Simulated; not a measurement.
# Y3Ga3Cd3, PBE: a self-consistent calculation at fixed positions

Program: an electronic-structure code (development build), plane waves with its own PAW datasets. The cell is a known structure type with other elements put in, then strained and with its atoms displaced. It was generated, and needn't be a real material.

## Input

Lengths are in Å, energies in eV and positions fractional. Keys for the starting density, mixing and convergence are left out.

```yaml
crystal:
  lattice:
    - [3.891421, 6.736974, 0.009027]
    - [-3.88128, 6.731118, 0.016845]
    - [-0.004754, 0.009084, 4.726199]
  atoms:
    - { symbol: "Y", position: [0.563912, 0.430177, 0.483821] }
    - { symbol: "Y", position: [0.431442, 0.980011, 0.494958] }
    - { symbol: "Y", position: [0.992659, 0.578984, 0.532253] }
    - { symbol: Ga, position: [0.336275, 0.316472, 0.987574] }
    - { symbol: Ga, position: [0.682192, 0.676948, 0.990001] }
    - { symbol: Ga, position: [0.018597, 0.986885, 0.484942] }
    - { symbol: Cd, position: [0.241923, 0.750802, 0.989379] }
    - { symbol: Cd, position: [0.776302, 0.984282, 0.998628] }
    - { symbol: Cd, position: [0.003419, 0.233344, 0.99291] }
kpoints:
  mp_grid: { grid: [3, 3, 4], shift: [0.0, 0.0, 0.0] }
magnetization:
  spin_polarized: false
scf:
  occupations: { method: fermi_dirac }
  lower_state_search: "off"
hamiltonian:
  pseudopotentials: { kind: paw }
  xc: pbe
basis:
  ecutwfc: 420
```

## Result

- Free energy: -47661.5813 eV per cell, -5295.7313 eV per atom (its zero depends on the PAW datasets)
- Energy extrapolated to zero smearing: -47661.5147 eV per cell
- Valence electrons: 132
- k-points at the start of the run: 19
- Spin: not polarised

Electrons near each atom are the smooth valence density's integral over a sphere (radii in Å: Y 1.40, Ga 1.40, Cd 1.40). The spheres may overlap, only waves up to 11 Å⁻¹ are summed, and the values aren't ionic charges.

| Atom | Electrons |
|---|---|
| Y 1 | 8.65 |
| Y 2 | 8.70 |
| Y 3 | 8.70 |
| Ga 4 | 11.83 |
| Ga 5 | 11.89 |
| Ga 6 | 11.83 |
| Cd 7 | 18.68 |
| Cd 8 | 18.67 |
| Cd 9 | 18.66 |

Long-wave Fourier components of the smooth valence density, as its integral over the cell times exp(-iG·r), in electrons:

| h k l | d, Å | Re | Im |
|---|---|---|---|
| 1 0 0 | 6.736 | 15.4 | -1.20 |
| 1 1 0 | 6.734 | 11.6 | 0.47 |
| 0 1 0 | 6.728 | 14.7 | 4.31 |
| 0 0 1 | 4.726 | 38.4 | 3.07 |
| 2 1 0 | 3.890 | 9.13 | -20.4 |
| 1 -1 0 | 3.886 | 13.6 | 15.6 |
| 1 2 0 | 3.885 | 6.93 | 15.7 |
| 1 1 1 | 3.876 | -0.23 | -0.48 |
| 0 1 1 | 3.874 | 2.31 | -2.73 |
| 1 0 1 | 3.869 | 5.76 | 2.46 |
| 1 0 -1 | 3.869 | 3.75 | -0.12 |
| 1 1 -1 | 3.861 | 0.47 | 4.43 |
| 0 1 -1 | 3.861 | 4.35 | 1.60 |
| 2 0 0 | 3.368 | -1.56 | 2.45 |

This state isn't known to be the ground state.
